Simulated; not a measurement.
# Ga2Se6, PBE: a self-consistent calculation at fixed positions

Program: an electronic-structure code (development build), plane waves with its own PAW datasets. The cell is a known structure type with other elements put in, at an estimated volume. It was generated, and needn't be a real material.

## Input

Lengths are in Å, energies in eV and positions fractional. Keys for the starting density, mixing and convergence are left out.

```yaml
crystal:
  lattice:
    - [2.918354, 4.398166, 0.0]
    - [2.918354, -4.398166, 0.0]
    - [0.0, 0.0, -8.560506]
  atoms:
    - { symbol: Ga, position: [0.2138, 0.7862, 0.75] }
    - { symbol: Ga, position: [0.7862, 0.2138, 0.25] }
    - { symbol: Se, position: [0.6004, 0.7056, 0.75] }
    - { symbol: Se, position: [0.7056, 0.6004, 0.25] }
    - { symbol: Se, position: [0.0338, 0.4458, 0.9315] }
    - { symbol: Se, position: [0.0338, 0.4458, 0.5685] }
    - { symbol: Se, position: [0.4458, 0.0338, 0.0685] }
    - { symbol: Se, position: [0.4458, 0.0338, 0.4315] }
kpoints:
  mp_grid: { grid: [4, 4, 2], shift: [0.5, 0.5, 0.5] }
magnetization:
  spin_polarized: false
scf:
  occupations: { method: fermi_dirac }
  lower_state_search: "off"
hamiltonian:
  pseudopotentials: { kind: paw }
  xc: pbe
basis:
  ecutwfc: 420
```

## Result

- Free energy: -40375.8018 eV per cell, -5046.9752 eV per atom (its zero depends on the PAW datasets)
- Energy extrapolated to zero smearing: -40375.6924 eV per cell
- Valence electrons: 122
- k-points at the start of the run: 6
- Spin: not polarised

Electrons near each atom are the smooth valence density's integral over a sphere (radii in Å: Ga 1.40, Se 1.40). The spheres may overlap, only waves up to 11 Å⁻¹ are summed, and the values aren't ionic charges.

| Atom | Electrons |
|---|---|
| Ga 1 | 12.37 |
| Ga 2 | 12.37 |
| Se 3 | 14.85 |
| Se 4 | 14.85 |
| Se 5 | 14.82 |
| Se 6 | 14.82 |
| Se 7 | 14.82 |
| Se 8 | 14.82 |

Long-wave Fourier components of the smooth valence density, as its integral over the cell times exp(-iG·r), in electrons:

| h k l | d, Å | Re | Im |
|---|---|---|---|
| 0 1 0 | 4.863 | -8.88 | 6.31 |
| 1 0 0 | 4.863 | -8.88 | 6.31 |
| 1 -1 0 | 4.398 | -42.9 | 0.00 |
| 0 0 2 | 4.280 | -13.2 | 0.00 |
| 0 1 1 | 4.229 | -23.8 | -13.8 |
| 0 1 -1 | 4.229 | 23.8 | 13.8 |
| 1 0 1 | 4.229 | 23.8 | 13.8 |
| 1 0 -1 | 4.229 | -23.8 | -13.8 |
| 1 -1 1 | 3.912 | -17.5 | 0.00 |
| 1 -1 -1 | 3.912 | 17.5 | 0.00 |
| 0 1 2 | 3.213 | 8.60 | -25.5 |
| 0 1 -2 | 3.213 | 8.60 | -25.5 |
| 1 0 2 | 3.213 | 8.60 | -25.5 |
| 1 0 -2 | 3.213 | 8.60 | -25.5 |

This state isn't known to be the ground state.
